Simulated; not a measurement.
# ScSi12, r2SCAN: a self-consistent calculation at fixed positions

Program: an electronic-structure code (development build), plane waves with its own PAW datasets. The cell is a known structure type with other elements put in, at an estimated volume. It was generated, and needn't be a real material.

## Input

Lengths are in Å, energies in eV and positions fractional. Keys for the starting density, mixing and convergence are left out.

```yaml
crystal:
  lattice:
    - [0.0, 4.768442, 4.768442]
    - [4.768442, 0.0, 4.768442]
    - [4.768442, 4.768442, 0.0]
  atoms:
    - { symbol: Sc, position: [0.0, 0.0, 0.0] }
    - { symbol: Si, position: [0.837, 0.5, 0.5] }
    - { symbol: Si, position: [0.837, 0.5, 0.163] }
    - { symbol: Si, position: [0.5, 0.837, 0.163] }
    - { symbol: Si, position: [0.5, 0.837, 0.5] }
    - { symbol: Si, position: [0.163, 0.5, 0.5] }
    - { symbol: Si, position: [0.5, 0.163, 0.5] }
    - { symbol: Si, position: [0.5, 0.163, 0.837] }
    - { symbol: Si, position: [0.163, 0.5, 0.837] }
    - { symbol: Si, position: [0.163, 0.837, 0.5] }
    - { symbol: Si, position: [0.5, 0.5, 0.837] }
    - { symbol: Si, position: [0.5, 0.5, 0.163] }
    - { symbol: Si, position: [0.837, 0.163, 0.5] }
kpoints:
  mp_grid: { grid: [3, 3, 3], shift: [0.0, 0.0, 0.0] }
magnetization:
  spin_polarized: false
scf:
  occupations: { method: fermi_dirac }
  lower_state_search: "off"
hamiltonian:
  pseudopotentials: { kind: paw }
  xc: r2scan
basis:
  ecutwfc: 500
```

## Result

- Free energy: -9797.5708 eV per cell, -753.6593 eV per atom (its zero depends on the PAW datasets)
- Energy extrapolated to zero smearing: -9797.4890 eV per cell
- Valence electrons: 59
- k-points at the start of the run: 4
- Spin: not polarised

Electrons near each atom are the smooth valence density's integral over a sphere (radii in Å: Sc 1.40, Si 1.40). The spheres may overlap, only waves up to 11 Å⁻¹ are summed, and the values aren't ionic charges.

| Atom | Electrons |
|---|---|
| Sc 1 | 9.11 |
| Si 2 | 4.07 |
| Si 3 | 4.07 |
| Si 4 | 4.07 |
| Si 5 | 4.07 |
| Si 6 | 4.07 |
| Si 7 | 4.07 |
| Si 8 | 4.07 |
| Si 9 | 4.07 |
| Si 10 | 4.07 |
| Si 11 | 4.07 |
| Si 12 | 4.07 |
| Si 13 | 4.07 |

Long-wave Fourier components of the smooth valence density, as its integral over the cell times exp(-iG·r), in electrons:

| h k l | d, Å | Re | Im |
|---|---|---|---|
| 0 0 1 | 5.506 | 0.84 | 0.00 |
| 0 1 0 | 5.506 | 0.84 | 0.00 |
| 1 0 0 | 5.506 | 0.84 | 0.00 |
| 1 1 1 | 5.506 | 0.84 | 0.00 |
| 0 1 1 | 4.768 | 7.86 | 0.00 |
| 1 0 1 | 4.768 | 7.86 | 0.00 |
| 1 1 0 | 4.768 | 7.86 | 0.00 |
| 0 1 -1 | 3.372 | 2.21 | 0.00 |
| 1 0 -1 | 3.372 | 2.21 | 0.00 |
| 1 1 2 | 3.372 | 2.21 | 0.00 |
| 1 2 1 | 3.372 | 2.21 | 0.00 |
| 1 -1 0 | 3.372 | 2.21 | 0.00 |
| 2 1 1 | 3.372 | 2.21 | 0.00 |
| 0 1 2 | 2.876 | 8.82 | 0.00 |

This state isn't known to be the ground state.
